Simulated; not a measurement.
# MgAlF5Cl, a composed functional: a self-consistent calculation at fixed positions

Program: an electronic-structure code (development build), plane waves with its own PAW datasets. The cell is a crystal's, with a point defect. It was generated, and needn't be a real material.

## Input

Lengths are in Å, energies in eV and positions fractional. Keys for the starting density, mixing and convergence are left out.

```yaml
crystal:
  lattice:
    - [0.010321, 0.007263, 3.771049]
    - [3.901633, -3.31158, 1.889834]
    - [3.842088, 3.253151, -1.868662]
  atoms:
    - { symbol: Mg, position: [0.019565, 0.994383, 0.004091] }
    - { symbol: Al, position: [0.983805, 0.511772, 0.483665] }
    - { symbol: F, position: [0.010505, 0.740421, 0.729205] }
    - { symbol: F, position: [0.997509, 0.247169, 0.267061] }
    - { symbol: F, position: [0.513928, 0.502237, 0.517431] }
    - { symbol: F, position: [0.685736, 0.789902, 0.193251] }
    - { symbol: F, position: [0.305974, 0.211725, 0.796928] }
    - { symbol: Cl, position: [0.138292, 0.472217, 0.050316] }
kpoints:
  mp_grid: { grid: [4, 2, 2], shift: [0, 0, 0] }
magnetization:
  spin_polarized: false
scf:
  occupations: { method: cold, width: 0.0175 }
hamiltonian:
  pseudopotentials: { kind: paw }
  xc: { exchange: pbe, correlation: pbe, exx: { coeff: 0.058 } }
basis:
  ecutwfc: 420
```

## Result

The hybrid ran on the mesh above. Its free energy and density were then corrected to a 6×4×4 mesh, by adding the change that a PBE run showed between the two meshes.

- Free energy: -7586.1467 eV per cell, -948.2683 eV per atom (its zero depends on the PAW datasets)
- Valence electrons: 55
- k-points at the start of the run: 12
- Spin: not polarised

Electrons near each atom are the smooth valence density's integral over a sphere (radii in Å: Mg 1.40, Al 1.40, F 0.96, Cl 1.28). The spheres may overlap, only waves up to 11 Å⁻¹ are summed, and the values aren't ionic charges.

| Atom | Electrons |
|---|---|
| Mg 1 | 8.98 |
| Al 2 | 3.51 |
| F 3 | 6.78 |
| F 4 | 6.79 |
| F 5 | 6.80 |
| F 6 | 6.77 |
| F 7 | 6.76 |
| Cl 8 | 6.46 |

Long-wave Fourier components of the smooth valence density, as its integral over the cell times exp(-iG·r), in electrons:

| h k l | d, Å | Re | Im |
|---|---|---|---|
| 0 1 0 | 5.048 | -2.08 | -0.46 |
| 0 0 1 | 4.973 | 8.31 | -1.25 |
| 0 1 1 | 3.872 | 10.0 | -0.25 |
| 1 1 0 | 3.398 | -1.90 | 1.10 |
| 1 0 -1 | 3.383 | 2.56 | -2.59 |
| 0 1 -1 | 3.286 | 11.6 | -0.32 |
| 1 0 0 | 3.276 | 11.6 | -3.68 |
| 1 1 -1 | 3.265 | 7.35 | 0.98 |
| 0 2 0 | 2.524 | -4.53 | 0.45 |
| 1 2 0 | 2.511 | -7.03 | -1.60 |
| 1 -1 -1 | 2.504 | -12.8 | 1.34 |
| 1 1 1 | 2.498 | -13.5 | 1.95 |
| 0 0 2 | 2.487 | -3.79 | -3.71 |
| 1 0 -2 | 2.481 | -7.56 | -1.16 |

This state isn't known to be the ground state.
